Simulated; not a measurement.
# Sb2Te4Sn, PBE: a self-consistent calculation at fixed positions

Program: an electronic-structure code (development build), plane waves with its own PAW datasets. The cell is a slab in vacuum. It was generated, and needn't be a real material.

## Input

Lengths are in Å, energies in eV and positions fractional. Keys for the starting density, mixing and convergence are left out.

```yaml
crystal:
  lattice:
    - [13.755008, 0.0, 0.0]
    - [-0.532909, -4.333138, 0.0]
    - [0.0, 0.0, 17.8455089]
  atoms:
    - { symbol: Sb, position: [0.296205, 0.901528, 0.56072752] }
    - { symbol: Sb, position: [0.675251, 0.084301, 0.58960266] }
    - { symbol: Te, position: [0.39706, 0.439044, 0.49046214] }
    - { symbol: Te, position: [0.545335, 0.919486, 0.43236051] }
    - { symbol: Sn, position: [0.987697, 0.146739, 0.45896857] }
    - { symbol: Te, position: [0.837322, 0.694581, 0.52760923] }
    - { symbol: Te, position: [0.159004, 0.767287, 0.41039734] }
kpoints:
  mp_grid: { grid: [2, 4, 1], shift: [0.0, 0.5, 0.0] }
magnetization:
  spin_polarized: false
scf:
  occupations: { method: fermi_dirac }
hamiltonian:
  pseudopotentials: { kind: paw }
  xc: pbe
basis:
  ecutwfc: 420
efield:
  axis: 3
  dipole_correction: true
  amplitude: -0.244
```

## Result

- Free energy: -46909.8350 eV per cell, -6701.4050 eV per atom (its zero depends on the PAW datasets)
- Energy extrapolated to zero smearing: -46909.7434 eV per cell
- Valence electrons: 108
- k-points at the start of the run: 4
- Spin: not polarised

Electrons near each atom are the smooth valence density's integral over a sphere (radii in Å: Sb 1.40, Te 1.40, Sn 1.40). The spheres may overlap, only waves up to 11 Å⁻¹ are summed, and the values aren't ionic charges.

| Atom | Electrons |
|---|---|
| Sb 1 | 12.94 |
| Sb 2 | 12.77 |
| Te 3 | 14.01 |
| Te 4 | 13.92 |
| Sn 5 | 11.96 |
| Te 6 | 13.96 |
| Te 7 | 13.91 |

Long-wave Fourier components of the smooth valence density, as its integral over the cell times exp(-iG·r), in electrons:

| h k l | d, Å | Re | Im |
|---|---|---|---|
| 0 0 1 | 17.846 | -98.1 | -3.19 |
| 1 0 0 | 13.652 | -8.05 | -4.71 |
| 1 0 1 | 10.843 | -2.16 | -0.30 |
| 1 0 -1 | 10.843 | 16.4 | 8.73 |
| 0 0 2 | 8.923 | 72.3 | 5.48 |
| 1 0 2 | 7.469 | 9.86 | 4.04 |
| 1 0 -2 | 7.469 | -19.3 | -9.83 |
| 2 0 0 | 6.826 | -3.43 | 4.08 |
| 2 0 1 | 6.376 | -6.06 | -21.6 |
| 2 0 -1 | 6.376 | 9.70 | 6.67 |
| 0 0 3 | 5.949 | -39.9 | -6.31 |
| 1 0 3 | 5.453 | -12.5 | -5.18 |
| 1 0 -3 | 5.453 | 15.8 | 7.54 |
| 2 0 2 | 5.421 | 15.8 | 41.0 |

This state isn't known to be the ground state.
